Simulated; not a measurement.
# Cd2Pd6O8, r2SCAN: a self-consistent calculation at fixed positions

Program: an electronic-structure code (development build), plane waves with its own PAW datasets. The cell is strained, with displaced atoms. It was generated, and needn't be a real material.

## Input

Lengths are in Å, energies in eV and positions fractional. Keys for the starting density, mixing and convergence are left out.

```yaml
crystal:
  lattice:
    - [5.73416, -0.145266, -0.099308]
    - [-0.145266, 5.840282, -0.125996]
    - [-0.099308, -0.125996, 5.597594]
  atoms:
    - { symbol: Cd, position: [0.987332, 0.027492, 0.942124] }
    - { symbol: Cd, position: [0.52128, 0.492236, 0.529679] }
    - { symbol: Pd, position: [0.233184, 0.003365, 0.500739] }
    - { symbol: Pd, position: [0.49575, 0.766098, 0.022355] }
    - { symbol: Pd, position: [0.75944, 0.976959, 0.505475] }
    - { symbol: Pd, position: [0.500964, 0.289746, 0.002254] }
    - { symbol: Pd, position: [0.002882, 0.485825, 0.742157] }
    - { symbol: Pd, position: [0.955039, 0.507615, 0.233254] }
    - { symbol: O, position: [0.251683, 0.264848, 0.249202] }
    - { symbol: O, position: [0.283721, 0.776084, 0.771247] }
    - { symbol: O, position: [0.769069, 0.754468, 0.273981] }
    - { symbol: O, position: [0.770777, 0.274074, 0.776369] }
    - { symbol: O, position: [0.75067, 0.762495, 0.728876] }
    - { symbol: O, position: [0.763497, 0.249989, 0.267936] }
    - { symbol: O, position: [0.225548, 0.232145, 0.731524] }
    - { symbol: O, position: [0.261762, 0.795127, 0.27199] }
kpoints:
  mp_grid: { grid: [3, 3, 3], shift: [0.0, 0.5, 0.5] }
magnetization:
  spin_polarized: false
scf:
  occupations: { method: fermi_dirac }
  lower_state_search: "off"
hamiltonian:
  pseudopotentials: { kind: paw }
  xc: r2scan
basis:
  ecutwfc: 500
```

## Result

- Free energy: -62984.6657 eV per cell, -3936.5416 eV per atom (its zero depends on the PAW datasets)
- Energy extrapolated to zero smearing: -62984.6218 eV per cell
- Valence electrons: 196
- k-points at the start of the run: 14
- Spin: not polarised

Electrons near each atom are the smooth valence density's integral over a sphere (radii in Å: Cd 1.40, Pd 1.40, O 0.95). The spheres may overlap, only waves up to 11 Å⁻¹ are summed, and the values aren't ionic charges.

| Atom | Electrons |
|---|---|
| Cd 1 | 18.76 |
| Cd 2 | 18.59 |
| Pd 3 | 18.32 |
| Pd 4 | 17.78 |
| Pd 5 | 18.15 |
| Pd 6 | 17.48 |
| Pd 7 | 17.80 |
| Pd 8 | 17.85 |
| O 9 | 5.61 |
| O 10 | 5.73 |
| O 11 | 5.87 |
| O 12 | 5.83 |
| O 13 | 5.77 |
| O 14 | 5.73 |
| O 15 | 5.82 |
| O 16 | 5.80 |

Long-wave Fourier components of the smooth valence density, as its integral over the cell times exp(-iG·r), in electrons:

| h k l | d, Å | Re | Im |
|---|---|---|---|
| 0 1 0 | 5.830 | -0.35 | -2.39 |
| 1 0 0 | 5.726 | 3.15 | 7.58 |
| 0 0 1 | 5.591 | -1.96 | 7.64 |
| 1 -1 0 | 4.194 | 9.98 | -1.81 |
| 0 1 -1 | 4.130 | -5.36 | -7.27 |
| 1 0 -1 | 4.076 | -2.17 | -6.66 |
| 1 1 0 | 3.984 | 5.76 | -12.5 |
| 0 1 1 | 3.947 | 3.42 | -1.30 |
| 1 0 1 | 3.929 | 2.99 | 3.86 |
| 1 -1 1 | 3.364 | -12.5 | 12.9 |
| 1 -1 -1 | 3.346 | -0.02 | -1.30 |
| 1 1 -1 | 3.335 | 3.15 | -8.01 |
| 1 1 1 | 3.161 | 2.63 | 6.36 |
| 0 2 0 | 2.915 | 16.0 | 13.9 |

This state isn't known to be the ground state.
